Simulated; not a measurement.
# Bi4S4Cl4, r2SCAN: a self-consistent calculation at fixed positions

Program: an electronic-structure code (development build), plane waves with its own PAW datasets. The cell is a known structure type with other elements put in, at an estimated volume, with no exact symmetry. It was generated, and needn't be a real material.

## Input

Lengths are in Å, energies in eV and positions fractional. Keys for the starting density, mixing and convergence are left out.

```yaml
crystal:
  lattice:
    - [7.97963168, 0.00209034, -0.06368248]
    - [0.00252814, 9.61673525, -0.0501652]
    - [-0.03184124, -0.02073837, 3.93723925]
  atoms:
    - { symbol: Bi, position: [0.18087, 0.128271, 0.255377] }
    - { symbol: Bi, position: [0.869738, 0.83518, 0.847339] }
    - { symbol: Bi, position: [0.656531, 0.372461, 0.261393] }
    - { symbol: Bi, position: [0.342013, 0.643131, 0.847039] }
    - { symbol: S, position: [0.817632, 0.015403, 0.328137] }
    - { symbol: S, position: [0.206727, 0.962388, 0.710062] }
    - { symbol: S, position: [0.338138, 0.480538, 0.251224] }
    - { symbol: S, position: [0.76013, 0.521804, 0.728407] }
    - { symbol: Cl, position: [0.462814, 0.803445, 0.30279] }
    - { symbol: Cl, position: [0.53524, 0.157608, 0.675115] }
    - { symbol: Cl, position: [0.992453, 0.684178, 0.275394] }
    - { symbol: Cl, position: [0.01681, 0.338716, 0.769805] }
kpoints:
  mp_grid: { grid: [3, 2, 5], shift: [0.5, 0.0, 0.5] }
magnetization:
  spin_polarized: false
scf:
  occupations: { method: fermi_dirac }
  lower_state_search: "off"
hamiltonian:
  pseudopotentials: { kind: paw }
  xc: r2scan
basis:
  ecutwfc: 500
```

## Result

- Free energy: -57605.8990 eV per cell, -4800.4916 eV per atom (its zero depends on the PAW datasets)
- Energy extrapolated to zero smearing: -57605.8972 eV per cell
- Valence electrons: 112
- k-points at the start of the run: 16
- Spin: not polarised

Electrons near each atom are the smooth valence density's integral over a sphere (radii in Å: Bi 1.40, S 1.32, Cl 1.28). The spheres may overlap, only waves up to 11 Å⁻¹ are summed, and the values aren't ionic charges.

| Atom | Electrons |
|---|---|
| Bi 1 | 12.61 |
| Bi 2 | 12.70 |
| Bi 3 | 12.66 |
| Bi 4 | 12.83 |
| S 5 | 5.25 |
| S 6 | 5.38 |
| S 7 | 5.52 |
| S 8 | 5.34 |
| Cl 9 | 6.26 |
| Cl 10 | 6.18 |
| Cl 11 | 6.31 |
| Cl 12 | 6.18 |

Long-wave Fourier components of the smooth valence density, as its integral over the cell times exp(-iG·r), in electrons:

| h k l | d, Å | Re | Im |
|---|---|---|---|
| 0 1 0 | 9.616 | -1.98 | 4.70 |
| 1 0 0 | 7.979 | 1.53 | -2.29 |
| 1 1 0 | 6.142 | 13.5 | -0.81 |
| 1 -1 0 | 6.139 | 10.2 | -7.58 |
| 0 2 0 | 4.808 | -4.31 | -0.74 |
| 1 2 0 | 4.119 | -26.9 | 3.31 |
| 1 -2 0 | 4.117 | 24.6 | -3.82 |
| 2 0 0 | 3.989 | -8.07 | 6.57 |
| 0 0 1 | 3.937 | 3.19 | -3.37 |
| 2 1 0 | 3.685 | -30.4 | 1.21 |
| 2 -1 0 | 3.684 | 29.6 | -5.53 |
| 0 1 -1 | 3.657 | 9.00 | 8.84 |
| 0 1 1 | 3.630 | -16.7 | 8.06 |
| 1 0 -1 | 3.553 | 4.49 | -6.19 |

This state isn't known to be the ground state.
